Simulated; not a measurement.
# Cr2O4, HSE06: a self-consistent calculation at fixed positions

Program: an electronic-structure code (development build), plane waves with its own PAW datasets. The cell is a known structure type with other elements put in, at an estimated volume. It was generated, and needn't be a real material.

## Input

Lengths are in Å, energies in eV and positions fractional. Keys for the starting density, mixing and convergence are left out.

```yaml
crystal:
  lattice:
    - [4.496899, 0.0, 0.0]
    - [0.0, 4.496899, 0.0]
    - [0.0, 0.0, 3.110057]
  atoms:
    - { symbol: Cr, position: [0.0, 0.0, 0.0], spin: 3.0 }
    - { symbol: Cr, position: [0.5, 0.5, 0.5], spin: 3.0 }
    - { symbol: O, position: [0.3058, 0.3058, 0.0] }
    - { symbol: O, position: [0.1942, 0.8058, 0.5] }
    - { symbol: O, position: [0.6942, 0.6942, 0.0] }
    - { symbol: O, position: [0.8058, 0.1942, 0.5] }
kpoints:
  mp_grid: { grid: [4, 4, 6], shift: [0, 0, 0] }
magnetization:
  spin_polarized: true
scf:
  occupations: { method: fermi_dirac }
hamiltonian:
  pseudopotentials: { kind: paw }
  xc: hse06
basis:
  ecutwfc: 420
```

## Result

- Free energy: -9022.7115 eV per cell, -1503.7853 eV per atom (its zero depends on the PAW datasets)
- Energy extrapolated to zero smearing: -9022.7003 eV per cell
- Valence electrons: 52
- k-points at the start of the run: 24
- Spin: collinear
- Total spin moment of the cell: about 4.0 μB

Electrons near each atom are the smooth valence density's integral over a sphere (radii in Å: Cr 1.40, O 0.95). The spheres may overlap, only waves up to 11 Å⁻¹ are summed, and the values aren't ionic charges. The spin moments are the program's own, from other spheres that don't overlap.

| Atom | Electrons | Spin moment, μB |
|---|---|---|
| Cr 1 | 13.98 | 2.07 |
| Cr 2 | 13.98 | 2.07 |
| O 3 | 5.69 | -0.24 |
| O 4 | 5.69 | -0.24 |
| O 5 | 5.69 | -0.24 |
| O 6 | 5.69 | -0.24 |

Long-wave Fourier components of the smooth valence density, as its integral over the cell times exp(-iG·r), in electrons:

| h k l | d, Å | Re | Im |
|---|---|---|---|
| 1 1 0 | 3.180 | 21.1 | 0.00 |
| 1 -1 0 | 3.180 | 21.1 | 0.00 |
| 0 1 1 | 2.558 | 10.9 | 0.00 |
| 0 1 -1 | 2.558 | 10.9 | 0.00 |
| 1 0 1 | 2.558 | 10.9 | 0.00 |
| 1 0 -1 | 2.558 | 10.9 | 0.00 |
| 0 2 0 | 2.248 | 4.11 | 0.00 |
| 2 0 0 | 2.248 | 4.11 | 0.00 |
| 1 1 1 | 2.223 | -12.2 | 0.00 |
| 1 1 -1 | 2.223 | -12.2 | 0.00 |
| 1 -1 1 | 2.223 | 12.2 | 0.00 |
| 1 -1 -1 | 2.223 | 12.2 | 0.00 |
| 1 2 0 | 2.011 | 7.34 | 0.00 |
| 1 -2 0 | 2.011 | -7.34 | 0.00 |

This state isn't known to be the ground state. A hybrid can settle in a wrong state on a partly filled d or f shell, so these values are doubtful.
